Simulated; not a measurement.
# F6HgAu, PBE: a self-consistent calculation at fixed positions

Program: an electronic-structure code (development build), plane waves with its own PAW datasets. The cell is a known structure type with other elements put in, then strained and with its atoms displaced. It was generated, and needn't be a real material.

## Input

Lengths are in Å, energies in eV and positions fractional. Keys for the starting density, mixing and convergence are left out.

```yaml
crystal:
  lattice:
    - [5.294822, -0.002138, -0.010524]
    - [-2.649262, 4.64482, 0.013244]
    - [-2.658051, 1.557764, 5.035738]
  atoms:
    - { symbol: F, position: [0.233558, 0.060946, 0.786395] }
    - { symbol: F, position: [0.938492, 0.411349, 0.818441] }
    - { symbol: F, position: [0.621006, 0.747387, 0.800027] }
    - { symbol: F, position: [0.773986, 0.945032, 0.20052] }
    - { symbol: F, position: [0.084478, 0.625481, 0.169552] }
    - { symbol: F, position: [0.359553, 0.213314, 0.22687] }
    - { symbol: Hg, position: [0.478225, 0.47017, 0.495087] }
    - { symbol: Au, position: [0.934604, 0.046933, 0.968958] }
kpoints:
  mp_grid: { grid: [4, 4, 4], shift: [0.0, 0.0, 0.0] }
magnetization:
  spin_polarized: false
scf:
  occupations: { method: fermi_dirac }
  lower_state_search: "off"
hamiltonian:
  pseudopotentials: { kind: paw }
  xc: pbe
basis:
  ecutwfc: 420
```

## Result

- Free energy: -31800.7221 eV per cell, -3975.0903 eV per atom (its zero depends on the PAW datasets)
- Energy extrapolated to zero smearing: -31800.6555 eV per cell
- Valence electrons: 81
- k-points at the start of the run: 36
- Spin: not polarised

Electrons near each atom are the smooth valence density's integral over a sphere (radii in Å: F 0.96, Hg 1.40, Au 1.40). The spheres may overlap, only waves up to 11 Å⁻¹ are summed, and the values aren't ionic charges.

| Atom | Electrons |
|---|---|
| F 1 | 6.60 |
| F 2 | 6.84 |
| F 3 | 6.69 |
| F 4 | 6.91 |
| F 5 | 6.59 |
| F 6 | 6.64 |
| Hg 7 | 18.29 |
| Au 8 | 19.17 |

Long-wave Fourier components of the smooth valence density, as its integral over the cell times exp(-iG·r), in electrons:

| h k l | d, Å | Re | Im |
|---|---|---|---|
| 0 0 1 | 5.028 | 10.8 | 2.52 |
| 0 1 0 | 4.434 | 1.84 | -6.03 |
| 1 -1 -1 | 4.407 | -3.99 | 8.84 |
| 1 0 0 | 4.396 | 2.07 | 2.12 |
| 0 1 1 | 3.960 | 26.3 | 1.49 |
| 1 0 -1 | 3.929 | 33.3 | 5.18 |
| 1 -1 0 | 3.919 | 26.9 | 6.95 |
| 1 -1 -2 | 2.924 | 19.0 | 2.36 |
| 0 1 -1 | 2.922 | 21.7 | 0.31 |
| 1 0 1 | 2.913 | 22.4 | 8.72 |
| 1 -2 -1 | 2.673 | 5.84 | 4.43 |
| 1 1 0 | 2.672 | 6.35 | 4.17 |
| 2 -1 -1 | 2.647 | 0.29 | 9.47 |
| 0 1 2 | 2.534 | -2.58 | -2.24 |

This state isn't known to be the ground state.
